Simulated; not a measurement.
# Ti6Ir2, a composed functional: a self-consistent calculation at fixed positions

Program: an electronic-structure code (development build), plane waves with its own PAW datasets. The cell is a known structure type with other elements put in, at an estimated volume. It was generated, and needn't be a real material.

## Input

Lengths are in Å, energies in eV and positions fractional. Keys for the starting density, mixing and convergence are left out.

```yaml
crystal:
  lattice:
    - [4.883381, 0.0, 0.0]
    - [0.0, 4.883381, 0.0]
    - [0.0, 0.0, 4.883381]
  atoms:
    - { symbol: Ti, position: [0.25, 0.0, 0.5] }
    - { symbol: Ti, position: [0.5, 0.75, 0.0] }
    - { symbol: Ti, position: [0.75, 0.0, 0.5] }
    - { symbol: Ti, position: [0.5, 0.25, 0.0] }
    - { symbol: Ti, position: [0.0, 0.5, 0.75] }
    - { symbol: Ti, position: [0.0, 0.5, 0.25] }
    - { symbol: Ir, position: [0.0, 0.0, 0.0] }
    - { symbol: Ir, position: [0.5, 0.5, 0.5] }
kpoints:
  mp_grid: { grid: [4, 4, 4], shift: [0.5, 0.5, 0.5] }
magnetization:
  spin_polarized: false
scf:
  occupations: { method: fermi_dirac }
  lower_state_search: "off"
hamiltonian:
  pseudopotentials: { kind: paw }
  xc: { exchange: { pbe: 0.38, rpbe: 0.62 }, correlation: pbe }
basis:
  ecutwfc: 420
```

## Result

- Free energy: -38905.6298 eV per cell, -4863.2037 eV per atom (its zero depends on the PAW datasets)
- Energy extrapolated to zero smearing: -38905.4716 eV per cell
- Valence electrons: 106
- k-points at the start of the run: 4
- Spin: not polarised

Electrons near each atom are the smooth valence density's integral over a sphere (radii in Å: Ti 1.40, Ir 1.40). The spheres may overlap, only waves up to 11 Å⁻¹ are summed, and the values aren't ionic charges.

| Atom | Electrons |
|---|---|
| Ti 1 | 11.33 |
| Ti 2 | 11.33 |
| Ti 3 | 11.33 |
| Ti 4 | 11.33 |
| Ti 5 | 11.33 |
| Ti 6 | 11.33 |
| Ir 7 | 16.21 |
| Ir 8 | 16.21 |

Long-wave Fourier components of the smooth valence density, as its integral over the cell times exp(-iG·r), in electrons:

| h k l | d, Å | Re | Im |
|---|---|---|---|
| 0 1 1 | 3.453 | 6.24 | 0.00 |
| 0 1 -1 | 3.453 | 6.24 | 0.00 |
| 1 0 1 | 3.453 | 6.24 | 0.00 |
| 1 0 -1 | 3.453 | 6.24 | 0.00 |
| 1 1 0 | 3.453 | 6.24 | 0.00 |
| 1 -1 0 | 3.453 | 6.24 | 0.00 |
| 0 0 2 | 2.442 | 27.8 | 0.00 |
| 0 2 0 | 2.442 | 27.8 | 0.00 |
| 2 0 0 | 2.442 | 27.8 | 0.00 |
| 0 1 2 | 2.184 | 21.4 | 0.00 |
| 0 1 -2 | 2.184 | 21.4 | 0.00 |
| 0 2 1 | 2.184 | -21.4 | 0.00 |
| 0 2 -1 | 2.184 | -21.4 | 0.00 |
| 1 0 2 | 2.184 | -21.4 | 0.00 |

This state isn't known to be the ground state.
